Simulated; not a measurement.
# Cu2F8Na4, PBE: a self-consistent calculation at fixed positions

Program: an electronic-structure code (development build), plane waves with its own PAW datasets. The cell matches entry 7222943 of the Crystallography Open Database, at 0.984 times its volume per atom.

## Input

Lengths are in Å, energies in eV and positions fractional. Keys for the starting density, mixing and convergence are left out.

```yaml
crystal:
  lattice:
    - [3.249028, 0.0, 0.0]
    - [0.0, 9.318454, 0.0]
    - [-0.242469, 0.0, 5.575856]
  atoms:
    - { symbol: Cu, position: [0.0, 0.0, 0.0] }
    - { symbol: Cu, position: [0.0, 0.5, 0.5] }
    - { symbol: F, position: [0.5671, 0.45, 0.268] }
    - { symbol: F, position: [0.4329, 0.95, 0.232] }
    - { symbol: F, position: [0.4329, 0.55, 0.732] }
    - { symbol: F, position: [0.5671, 0.05, 0.768] }
    - { symbol: Na, position: [0.5137, 0.1825, 0.423] }
    - { symbol: Na, position: [0.4863, 0.6825, 0.077] }
    - { symbol: Na, position: [0.4863, 0.8175, 0.577] }
    - { symbol: Na, position: [0.5137, 0.3175, 0.923] }
    - { symbol: F, position: [0.0073, 0.1881, 0.1283] }
    - { symbol: F, position: [0.9927, 0.6881, 0.3717] }
    - { symbol: F, position: [0.9927, 0.8119, 0.8717] }
    - { symbol: F, position: [0.0073, 0.3119, 0.6283] }
kpoints:
  mp_grid: { grid: [6, 2, 3], shift: [0.5, 0.0, 0.5] }
magnetization:
  spin_polarized: false
scf:
  occupations: { method: fermi_dirac }
  lower_state_search: "off"
hamiltonian:
  pseudopotentials: { kind: paw }
  xc: pbe
basis:
  ecutwfc: 420
```

## Result

- Free energy: -25671.3734 eV per cell, -1833.6695 eV per atom (its zero depends on the PAW datasets)
- Energy extrapolated to zero smearing: -25671.2337 eV per cell
- Valence electrons: 130
- k-points at the start of the run: 18
- Spin: not polarised

Electrons near each atom are the smooth valence density's integral over a sphere (radii in Å: Cu 1.40, F 0.96, Na 1.40). The spheres may overlap, only waves up to 11 Å⁻¹ are summed, and the values aren't ionic charges.

| Atom | Electrons |
|---|---|
| Cu 1 | 19.06 |
| Cu 2 | 19.06 |
| F 3 | 6.70 |
| F 4 | 6.70 |
| F 5 | 6.70 |
| F 6 | 6.70 |
| Na 7 | 8.39 |
| Na 8 | 8.39 |
| Na 9 | 8.39 |
| Na 10 | 8.39 |
| F 11 | 6.73 |
| F 12 | 6.73 |
| F 13 | 6.73 |
| F 14 | 6.73 |

Long-wave Fourier components of the smooth valence density, as its integral over the cell times exp(-iG·r), in electrons:

| h k l | d, Å | Re | Im |
|---|---|---|---|
| 0 1 1 | 4.785 | 31.8 | 0.00 |
| 0 1 -1 | 4.785 | 31.8 | 0.00 |
| 0 2 0 | 4.659 | 15.4 | 0.00 |
| 0 2 1 | 3.575 | -8.05 | 0.00 |
| 0 2 -1 | 3.575 | 8.05 | 0.00 |
| 1 0 0 | 3.246 | 4.28 | 0.00 |
| 1 1 0 | 3.065 | 3.99 | 0.00 |
| 1 -1 0 | 3.065 | -3.99 | 0.00 |
| 0 0 2 | 2.788 | 21.0 | 0.00 |
| 1 1 -1 | 2.734 | 48.3 | 0.00 |
| 1 -1 -1 | 2.734 | 48.3 | 0.00 |
| 0 3 1 | 2.713 | 37.3 | 0.00 |
| 0 3 -1 | 2.713 | 37.3 | 0.00 |
| 0 1 2 | 2.671 | 1.45 | 0.00 |

This state isn't known to be the ground state.
